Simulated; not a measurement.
# Nb2B2O8, PBE: a self-consistent calculation at fixed positions

Program: an electronic-structure code (development build), plane waves with its own PAW datasets. The cell is strained, with displaced atoms. It was generated, and needn't be a real material.

## Input

Lengths are in Å, energies in eV and positions fractional. Keys for the starting density, mixing and convergence are left out.

```yaml
crystal:
  lattice:
    - [-3.107702, 3.113214, 2.747222]
    - [3.096163, -3.130233, 2.753439]
    - [3.113448, 3.135978, -2.766534]
  atoms:
    - { symbol: Nb, position: [0.886547, 0.133646, 0.762972] }
    - { symbol: Nb, position: [0.133575, 0.869248, 0.246759] }
    - { symbol: B, position: [0.617543, 0.381601, 0.254004] }
    - { symbol: B, position: [0.379801, 0.648601, 0.748433] }
    - { symbol: O, position: [0.265882, 0.196098, 0.067787] }
    - { symbol: O, position: [0.202382, 0.632975, 0.939915] }
    - { symbol: O, position: [0.645027, 0.190496, 0.44021] }
    - { symbol: O, position: [0.205293, 0.275281, 0.57404] }
    - { symbol: O, position: [0.739404, 0.805903, 0.936431] }
    - { symbol: O, position: [0.800797, 0.745721, 0.4346] }
    - { symbol: O, position: [0.366545, 0.792242, 0.562326] }
    - { symbol: O, position: [0.78811, 0.373614, 0.062293] }
kpoints:
  mp_grid: { grid: [5, 5, 4], shift: [0.0, 0.5, 0.0] }
magnetization:
  spin_polarized: false
scf:
  occupations: { method: fermi_dirac }
  lower_state_search: "off"
hamiltonian:
  pseudopotentials: { kind: paw }
  xc: pbe
basis:
  ecutwfc: 420
```

## Result

- Free energy: -13965.8896 eV per cell, -1163.8241 eV per atom (its zero depends on the PAW datasets)
- Energy extrapolated to zero smearing: -13965.8896 eV per cell
- Valence electrons: 80
- k-points at the start of the run: 51
- Spin: not polarised

Electrons near each atom are the smooth valence density's integral over a sphere (radii in Å: Nb 1.40, B 1.15, O 0.95). The spheres may overlap, only waves up to 11 Å⁻¹ are summed, and the values aren't ionic charges.

| Atom | Electrons |
|---|---|
| Nb 1 | 11.98 |
| Nb 2 | 11.89 |
| B 3 | 4.50 |
| B 4 | 4.81 |
| O 5 | 5.93 |
| O 6 | 5.91 |
| O 7 | 5.84 |
| O 8 | 5.83 |
| O 9 | 5.87 |
| O 10 | 5.87 |
| O 11 | 5.96 |
| O 12 | 5.88 |

Long-wave Fourier components of the smooth valence density, as the integral over the cell of the density times exp(-iG·r), in electrons:

| h k l | d, Å | Re | Im |
|---|---|---|---|
| 0 0 1 | 4.409 | 0.93 | 0.13 |
| 1 -1 0 | 4.401 | -0.41 | 0.82 |
| 0 1 -1 | 4.142 | -9.10 | -0.17 |
| 1 0 -1 | 4.126 | 8.80 | -0.60 |
| 1 0 0 | 4.116 | 8.12 | -0.48 |
| 0 1 0 | 4.109 | 8.06 | 0.45 |
| 1 -1 1 | 3.124 | -21.5 | -0.45 |
| 1 -1 -1 | 3.105 | 22.1 | -1.62 |
| 1 1 -1 | 2.750 | -0.15 | -0.38 |
| 0 1 -2 | 2.498 | 2.55 | -0.65 |
| 1 -2 1 | 2.491 | 4.01 | 1.57 |
| 1 0 -2 | 2.490 | 3.79 | 0.13 |
| 2 -1 0 | 2.484 | 3.09 | 0.54 |
| 1 0 1 | 2.483 | 3.11 | 0.51 |

This state isn't known to be the ground state.
